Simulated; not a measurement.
# Rh4Ce4Ge4, PBE: a self-consistent calculation at fixed positions

Program: an electronic-structure code (development build), plane waves with its own PAW datasets. The cell matches entry 4002629 of the Crystallography Open Database, at 0.982 times its volume per atom.

## Input

Lengths are in Å, energies in eV and positions fractional. Keys for the starting density, mixing and convergence are left out.

```yaml
crystal:
  lattice:
    - [7.385097, 0.0, 0.0]
    - [0.0, 4.440602, 0.0]
    - [0.0, 0.0, 7.078917]
  atoms:
    - { symbol: Rh, position: [0.63935, 0.25, 0.42977] }
    - { symbol: Rh, position: [0.86065, 0.75, 0.92977] }
    - { symbol: Rh, position: [0.13935, 0.25, 0.07023] }
    - { symbol: Rh, position: [0.36065, 0.75, 0.57023] }
    - { symbol: Ce, position: [0.98464, 0.25, 0.6748] }
    - { symbol: Ce, position: [0.51536, 0.75, 0.1748] }
    - { symbol: Ce, position: [0.48464, 0.25, 0.8252] }
    - { symbol: Ce, position: [0.01536, 0.75, 0.3252] }
    - { symbol: Ge, position: [0.30369, 0.25, 0.39051] }
    - { symbol: Ge, position: [0.19631, 0.75, 0.89051] }
    - { symbol: Ge, position: [0.80369, 0.25, 0.10949] }
    - { symbol: Ge, position: [0.69631, 0.75, 0.60949] }
kpoints:
  mp_grid: { grid: [3, 4, 3], shift: [0.5, 0.5, 0.5] }
magnetization:
  spin_polarized: false
scf:
  occupations: { method: fermi_dirac }
  lower_state_search: "off"
hamiltonian:
  pseudopotentials: { kind: paw }
  xc: pbe
basis:
  ecutwfc: 420
```

## Result

- Free energy: -69104.6016 eV per cell, -5758.7168 eV per atom (its zero depends on the PAW datasets)
- Energy extrapolated to zero smearing: -69104.2411 eV per cell
- Valence electrons: 172
- k-points at the start of the run: 8
- Spin: not polarised

Electrons near each atom are the smooth valence density's integral over a sphere (radii in Å: Rh 1.40, Ce 1.40, Ge 1.40). The spheres may overlap, only waves up to 11 Å⁻¹ are summed, and the values aren't ionic charges.

| Atom | Electrons |
|---|---|
| Rh 1 | 16.40 |
| Rh 2 | 16.40 |
| Rh 3 | 16.40 |
| Rh 4 | 16.40 |
| Ce 5 | 9.48 |
| Ce 6 | 9.48 |
| Ce 7 | 9.48 |
| Ce 8 | 9.48 |
| Ge 9 | 13.21 |
| Ge 10 | 13.21 |
| Ge 11 | 13.21 |
| Ge 12 | 13.21 |

Long-wave Fourier components of the smooth valence density, as its integral over the cell times exp(-iG·r), in electrons:

| h k l | d, Å | Re | Im |
|---|---|---|---|
| 1 0 1 | 5.110 | 30.5 | 0.00 |
| 1 0 -1 | 5.110 | 30.5 | 0.00 |
| 0 1 1 | 3.762 | -26.6 | 0.00 |
| 0 1 -1 | 3.762 | 26.6 | 0.00 |
| 2 0 0 | 3.692 | -18.5 | 0.00 |
| 0 0 2 | 3.539 | 25.1 | 0.00 |
| 1 1 1 | 3.352 | -3.46 | 0.00 |
| 1 1 -1 | 3.352 | -3.46 | 0.00 |
| 1 -1 1 | 3.352 | 3.46 | 0.00 |
| 1 -1 -1 | 3.352 | 3.46 | 0.00 |
| 2 0 1 | 3.274 | -6.84 | 0.00 |
| 2 0 -1 | 3.274 | 6.84 | 0.00 |
| 1 0 2 | 3.192 | 12.0 | 0.00 |
| 1 0 -2 | 3.192 | -12.0 | 0.00 |

This state isn't known to be the ground state.
